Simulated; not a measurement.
# HgC4F6, r2SCAN: a self-consistent calculation at fixed positions

Program: an electronic-structure code (development build), plane waves with its own PAW datasets. The cell is strained, with displaced atoms. It was generated, and needn't be a real material.

## Input

Lengths are in Å, energies in eV and positions fractional. Keys for the starting density, mixing and convergence are left out.

```yaml
crystal:
  lattice:
    - [5.017012, -0.04542, -0.00894]
    - [-1.762495, 5.488743, -0.017438]
    - [-2.130083, -2.336122, 5.630117]
  atoms:
    - { symbol: Hg, position: [0.998984, 0.00089, 0.000503] }
    - { symbol: C, position: [0.209606, 0.135177, 0.803386] }
    - { symbol: C, position: [0.78454, 0.863589, 0.185137] }
    - { symbol: F, position: [0.373249, 0.011698, 0.732107] }
    - { symbol: F, position: [0.608184, 0.968063, 0.246821] }
    - { symbol: C, position: [0.196163, 0.324443, 0.736049] }
    - { symbol: C, position: [0.800279, 0.67263, 0.250847] }
    - { symbol: F, position: [0.333625, 0.407852, 0.621764] }
    - { symbol: F, position: [0.660772, 0.593099, 0.391225] }
    - { symbol: F, position: [0.028338, 0.461045, 0.778514] }
    - { symbol: F, position: [0.980489, 0.54062, 0.224885] }
kpoints:
  mp_grid: { grid: [4, 4, 3], shift: [0.0, 0.0, 0.5] }
magnetization:
  spin_polarized: false
scf:
  occupations: { method: fermi_dirac, width: 0.0105 }
  lower_state_search: "off"
hamiltonian:
  pseudopotentials: { kind: paw }
  xc: r2scan
basis:
  ecutwfc: 500
```

## Result

- Free energy: -19684.6448 eV per cell, -1789.5132 eV per atom (its zero depends on the PAW datasets)
- Energy extrapolated to zero smearing: -19684.6448 eV per cell
- Valence electrons: 78
- k-points at the start of the run: 26
- Spin: not polarised

Electrons near each atom are the smooth valence density's integral over a sphere (radii in Å: Hg 1.40, C 1.06, F 0.96). The spheres may overlap, only waves up to 11 Å⁻¹ are summed, and the values aren't ionic charges.

| Atom | Electrons |
|---|---|
| Hg 1 | 18.87 |
| C 2 | 4.92 |
| C 3 | 5.07 |
| F 4 | 6.85 |
| F 5 | 6.89 |
| C 6 | 5.80 |
| C 7 | 5.10 |
| F 8 | 6.98 |
| F 9 | 6.80 |
| F 10 | 6.84 |
| F 11 | 6.81 |

Long-wave Fourier components of the smooth valence density, as its integral over the cell times exp(-iG·r), in electrons:

| h k l | d, Å | Re | Im |
|---|---|---|---|
| 0 0 1 | 5.617 | 11.1 | 0.37 |
| 0 1 0 | 5.040 | 7.66 | 0.81 |
| 0 1 -1 | 4.793 | 3.92 | 0.25 |
| 1 0 -1 | 4.486 | -4.60 | 0.27 |
| 1 -1 0 | 4.303 | 16.8 | 0.77 |
| 1 0 0 | 4.275 | 15.5 | -0.83 |
| 1 -1 -1 | 3.615 | 6.83 | 0.42 |
| 1 -1 1 | 3.246 | 5.80 | 1.10 |
| 0 1 1 | 3.185 | 34.5 | -0.11 |
| 1 1 -1 | 3.137 | 7.87 | 0.31 |
| 1 0 -2 | 3.042 | 14.0 | 0.76 |
| 0 1 -2 | 3.000 | 13.3 | 1.44 |
| 1 0 1 | 2.850 | 40.4 | 1.04 |
| 0 0 2 | 2.809 | -13.8 | -1.87 |

This state isn't known to be the ground state.
